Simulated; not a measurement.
# Tl2C2, PBE: a self-consistent calculation at fixed positions

Program: an electronic-structure code (development build), plane waves with its own PAW datasets. The cell is strained, with displaced atoms. It was generated, and needn't be a real material.

## Input

Lengths are in Å, energies in eV and positions fractional. Keys for the starting density, mixing and convergence are left out.

```yaml
crystal:
  lattice:
    - [8.272569, -0.062197, -0.010447]
    - [-0.031099, 4.149088, -0.011347]
    - [-0.005224, -0.011347, 4.12156]
  atoms:
    - { symbol: Tl, position: [0.019475, 0.954325, 0.884953] }
    - { symbol: Tl, position: [0.492916, 0.018801, 0.143961] }
    - { symbol: C, position: [0.289226, 0.587757, 0.501288] }
    - { symbol: C, position: [0.800168, 0.515922, 0.455014] }
kpoints:
  mp_grid: { grid: [2, 4, 5], shift: [0.0, 0.0, 0.0] }
magnetization:
  spin_polarized: false
scf:
  occupations: { method: fermi_dirac }
  lower_state_search: "off"
hamiltonian:
  pseudopotentials: { kind: paw }
  xc: pbe
basis:
  ecutwfc: 420
```

## Result

- Free energy: -23376.9058 eV per cell, -5844.2265 eV per atom (its zero depends on the PAW datasets)
- Energy extrapolated to zero smearing: -23376.7911 eV per cell
- Valence electrons: 34
- k-points at the start of the run: 22
- Spin: not polarised

Electrons near each atom are the smooth valence density's integral over a sphere (radii in Å: Tl 1.40, C 1.06). The spheres may overlap, only waves up to 11 Å⁻¹ are summed, and the values aren't ionic charges.

| Atom | Electrons |
|---|---|
| Tl 1 | 11.07 |
| Tl 2 | 11.08 |
| C 3 | 2.96 |
| C 4 | 2.93 |

Long-wave Fourier components of the smooth valence density, as its integral over the cell times exp(-iG·r), in electrons:

| h k l | d, Å | Re | Im |
|---|---|---|---|
| 1 0 0 | 8.272 | 0.17 | -2.03 |
| 0 1 0 | 4.149 | 12.2 | 3.31 |
| 2 0 0 | 4.136 | 12.7 | 1.72 |
| 0 0 1 | 4.122 | 6.54 | -1.92 |
| 1 -1 0 | 3.731 | -1.97 | -4.73 |
| 1 0 -1 | 3.693 | -0.22 | -12.5 |
| 1 1 0 | 3.686 | 0.79 | 1.41 |
| 1 0 1 | 3.685 | 2.02 | 10.9 |
| 2 -1 0 | 2.951 | 16.4 | -2.96 |
| 0 1 -1 | 2.932 | 14.6 | 0.06 |
| 2 0 -1 | 2.923 | 10.6 | -2.50 |
| 0 1 1 | 2.916 | 10.8 | -0.79 |
| 2 0 1 | 2.916 | 14.3 | -3.51 |
| 2 1 0 | 2.907 | 15.8 | -3.04 |

This state isn't known to be the ground state.
